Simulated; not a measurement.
# Be2Na2Te2, a composed functional: a self-consistent calculation at fixed positions

Program: an electronic-structure code (development build), plane waves with its own PAW datasets. The cell is a known structure type with other elements put in, at an estimated volume. It was generated, and needn't be a real material.

## Input

Lengths are in Å, energies in eV and positions fractional. Keys for the starting density, mixing and convergence are left out.

```yaml
crystal:
  lattice:
    - [4.281673, 0.0, 0.0]
    - [0.0, 4.281673, 0.0]
    - [0.0, 0.0, 6.950387]
  atoms:
    - { symbol: Be, position: [0.75, 0.25, 0.5] }
    - { symbol: Be, position: [0.25, 0.75, 0.5] }
    - { symbol: Na, position: [0.25, 0.25, 0.166] }
    - { symbol: Na, position: [0.75, 0.75, 0.834] }
    - { symbol: Te, position: [0.25, 0.25, 0.723] }
    - { symbol: Te, position: [0.75, 0.75, 0.277] }
kpoints:
  mp_grid: { grid: [4, 4, 3], shift: [0.0, 0.0, 0.0] }
magnetization:
  spin_polarized: false
scf:
  occupations: { method: fermi_dirac }
  lower_state_search: "off"
hamiltonian:
  pseudopotentials: { kind: paw }
  xc: { exchange: { pbe: 0.84, slater: 0.16 }, correlation: lda }
basis:
  ecutwfc: 420
```

## Result

- Free energy: -17185.5350 eV per cell, -2864.2558 eV per atom (its zero depends on the PAW datasets)
- Energy extrapolated to zero smearing: -17185.4668 eV per cell
- Valence electrons: 54
- k-points at the start of the run: 12
- Spin: not polarised

Electrons near each atom are the smooth valence density's integral over a sphere (radii in Å: Be 1.31, Na 1.40, Te 1.40). The spheres may overlap, only waves up to 11 Å⁻¹ are summed, and the values aren't ionic charges.

| Atom | Electrons |
|---|---|
| Be 1 | 1.61 |
| Be 2 | 1.61 |
| Na 3 | 8.33 |
| Na 4 | 8.33 |
| Te 5 | 14.22 |
| Te 6 | 14.22 |

Long-wave Fourier components of the smooth valence density, as its integral over the cell times exp(-iG·r), in electrons:

| h k l | d, Å | Re | Im |
|---|---|---|---|
| 0 0 1 | 6.950 | 0.37 | 0.00 |
| 0 1 1 | 3.646 | 9.26 | 0.00 |
| 0 1 -1 | 3.646 | -9.26 | 0.00 |
| 1 0 1 | 3.646 | 9.26 | 0.00 |
| 1 0 -1 | 3.646 | -9.26 | 0.00 |
| 0 0 2 | 3.475 | -25.5 | 0.00 |
| 1 1 0 | 3.028 | -31.2 | 0.00 |
| 1 -1 0 | 3.028 | 31.2 | 0.00 |
| 1 1 1 | 2.776 | -4.36 | 0.00 |
| 1 1 -1 | 2.776 | -4.36 | 0.00 |
| 1 -1 1 | 2.776 | 4.36 | 0.00 |
| 1 -1 -1 | 2.776 | 4.36 | 0.00 |
| 0 1 2 | 2.698 | -16.7 | 0.00 |
| 0 1 -2 | 2.698 | 16.7 | 0.00 |

This state isn't known to be the ground state.
